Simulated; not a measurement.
# Cr2O6Y2, r2SCAN +U: a self-consistent calculation at fixed positions

Program: an electronic-structure code (development build), plane waves with its own PAW datasets. The cell is a known structure type with other elements put in, at an estimated volume. It was generated, and needn't be a real material.

## Input

Lengths are in Å, energies in eV and positions fractional. Keys for the starting density, mixing and convergence are left out.

```yaml
crystal:
  lattice:
    - [4.01078427, 0.0, 0.0]
    - [0.0, 4.01078427, 0.0]
    - [0.0, 0.0, 8.02156854]
  atoms:
    - { symbol: Cr, position: [0.0, 0.0, 0.0], spin: 3.0 }
    - { symbol: Cr, position: [0.0, 0.0, 0.5], spin: -3.0 }
    - { symbol: O, position: [0.5, 0.0, 0.0] }
    - { symbol: O, position: [0.5, 0.0, 0.5] }
    - { symbol: O, position: [0.0, 0.5, 0.0] }
    - { symbol: O, position: [0.0, 0.5, 0.5] }
    - { symbol: O, position: [0.0, 0.0, 0.25] }
    - { symbol: O, position: [0.0, 0.0, 0.75] }
    - { symbol: "Y", position: [0.5, 0.5, 0.25] }
    - { symbol: "Y", position: [0.5, 0.5, 0.75] }
kpoints:
  mp_grid: { grid: [5, 5, 3], shift: [0.0, 0.0, 0.5] }
magnetization:
  spin_polarized: true
scf:
  occupations: { method: fermi_dirac, width: 0.0659 }
hamiltonian:
  pseudopotentials: { kind: paw }
  xc: r2scan
  hubbard:
    projectors: all-electron-ortho-atomic
    sites: [{ species: Cr, l: d, u_eff: 4.89 }]
basis:
  ecutwfc: 500
```

## Result

- Free energy: -17903.2288 eV per cell, -1790.3229 eV per atom (its zero depends on the PAW datasets)
- Energy extrapolated to zero smearing: -17903.2288 eV per cell
- Valence electrons: 86
- k-points at the start of the run: 12
- Spin: collinear
- Total spin moment of the cell: about 0.0 μB

Electrons near each atom are the smooth valence density's integral over a sphere (radii in Å: Cr 1.40, O 0.95, Y 1.40). The spheres may overlap, only waves up to 11 Å⁻¹ are summed, and the values aren't ionic charges. The spin moments are the program's own, from other spheres that don't overlap.

| Atom | Electrons | Spin moment, μB |
|---|---|---|
| Cr 1 | 13.83 | 2.50 |
| Cr 2 | 13.83 | -2.50 |
| O 3 | 5.71 | -0.01 |
| O 4 | 5.71 | 0.01 |
| O 5 | 5.71 | -0.01 |
| O 6 | 5.71 | 0.01 |
| O 7 | 5.71 | 0.00 |
| O 8 | 5.71 | 0.00 |
| Y 9 | 8.43 | 0.00 |
| Y 10 | 8.43 | 0.00 |

Long-wave Fourier components of the smooth valence density, as the integral over the cell of the density times exp(-iG·r), in electrons:

| h k l | d, Å | Re | Im |
|---|---|---|---|
| 0 0 2 | 4.011 | 18.5 | 0.00 |
| 0 1 0 | 4.011 | 18.5 | 0.00 |
| 1 0 0 | 4.011 | 18.5 | 0.00 |
| 0 1 2 | 2.836 | 18.6 | 0.00 |
| 0 1 -2 | 2.836 | 18.6 | 0.00 |
| 1 0 2 | 2.836 | 18.6 | 0.00 |
| 1 0 -2 | 2.836 | 18.6 | 0.00 |
| 1 1 0 | 2.836 | 18.6 | 0.00 |
| 1 -1 0 | 2.836 | 18.6 | 0.00 |
| 1 1 2 | 2.316 | -14.0 | 0.00 |
| 1 1 -2 | 2.316 | -14.0 | 0.00 |
| 1 -1 2 | 2.316 | -14.0 | 0.00 |
| 1 -1 -2 | 2.316 | -14.0 | 0.00 |
| 0 0 4 | 2.005 | 37.1 | 0.00 |

This state isn't known to be the ground state.
